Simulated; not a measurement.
# SiFe2V, a composed functional: a self-consistent calculation at fixed positions

Program: an electronic-structure code (development build), plane waves with its own PAW datasets. The cell matches entry 1539793 of the Crystallography Open Database, at 0.999 times its volume per atom.

## Input

Lengths are in Å, energies in eV and positions fractional. Keys for the starting density, mixing and convergence are left out.

```yaml
crystal:
  lattice:
    - [0.0, 2.813743, 2.813743]
    - [2.813743, 0.0, 2.813743]
    - [2.813743, 2.813743, 0.0]
  atoms:
    - { symbol: Si, position: [0.5, 0.5, 0.5] }
    - { symbol: Fe, position: [0.25, 0.25, 0.25] }
    - { symbol: Fe, position: [0.75, 0.75, 0.75] }
    - { symbol: V, position: [0.0, 0.0, 0.0] }
kpoints:
  mp_grid: { grid: [6, 6, 6], shift: [0.0, 0.0, 0.0] }
magnetization:
  spin_polarized: false
scf:
  occupations: { method: cold, width: 0.014 }
  lower_state_search: "off"
hamiltonian:
  pseudopotentials: { kind: paw }
  xc: { exchange: r2scan, correlation: pbesol }
basis:
  ecutwfc: 500
```

## Result

- Free energy: -12542.4517 eV per cell, -3135.6129 eV per atom (its zero depends on the PAW datasets)
- Energy extrapolated to zero smearing: -12542.4513 eV per cell
- Valence electrons: 49
- k-points at the start of the run: 16
- Spin: not polarised

Electrons near each atom are the smooth valence density's integral over a sphere (radii in Å: Si 1.40, Fe 1.40, V 1.40). The spheres may overlap, only waves up to 11 Å⁻¹ are summed, and the values aren't ionic charges.

| Atom | Electrons |
|---|---|
| Si 1 | 4.00 |
| Fe 2 | 16.39 |
| Fe 3 | 16.39 |
| V 4 | 12.74 |

Long-wave Fourier components of the smooth valence density, as its integral over the cell times exp(-iG·r), in electrons:

| h k l | d, Å | Re | Im |
|---|---|---|---|
| 0 0 1 | 3.249 | 7.48 | 0.00 |
| 0 1 0 | 3.249 | 7.48 | 0.00 |
| 1 0 0 | 3.249 | 7.48 | 0.00 |
| 1 1 1 | 3.249 | 7.48 | 0.00 |
| 0 1 1 | 2.814 | -13.3 | 0.00 |
| 1 0 1 | 2.814 | -13.3 | 0.00 |
| 1 1 0 | 2.814 | -13.3 | 0.00 |
| 0 1 -1 | 1.990 | 22.2 | 0.00 |
| 1 0 -1 | 1.990 | 22.2 | 0.00 |
| 1 1 2 | 1.990 | 22.2 | 0.00 |
| 1 2 1 | 1.990 | 22.2 | 0.00 |
| 1 -1 0 | 1.990 | 22.2 | 0.00 |
| 2 1 1 | 1.990 | 22.2 | 0.00 |
| 0 1 2 | 1.697 | 4.73 | 0.00 |

This state isn't known to be the ground state.
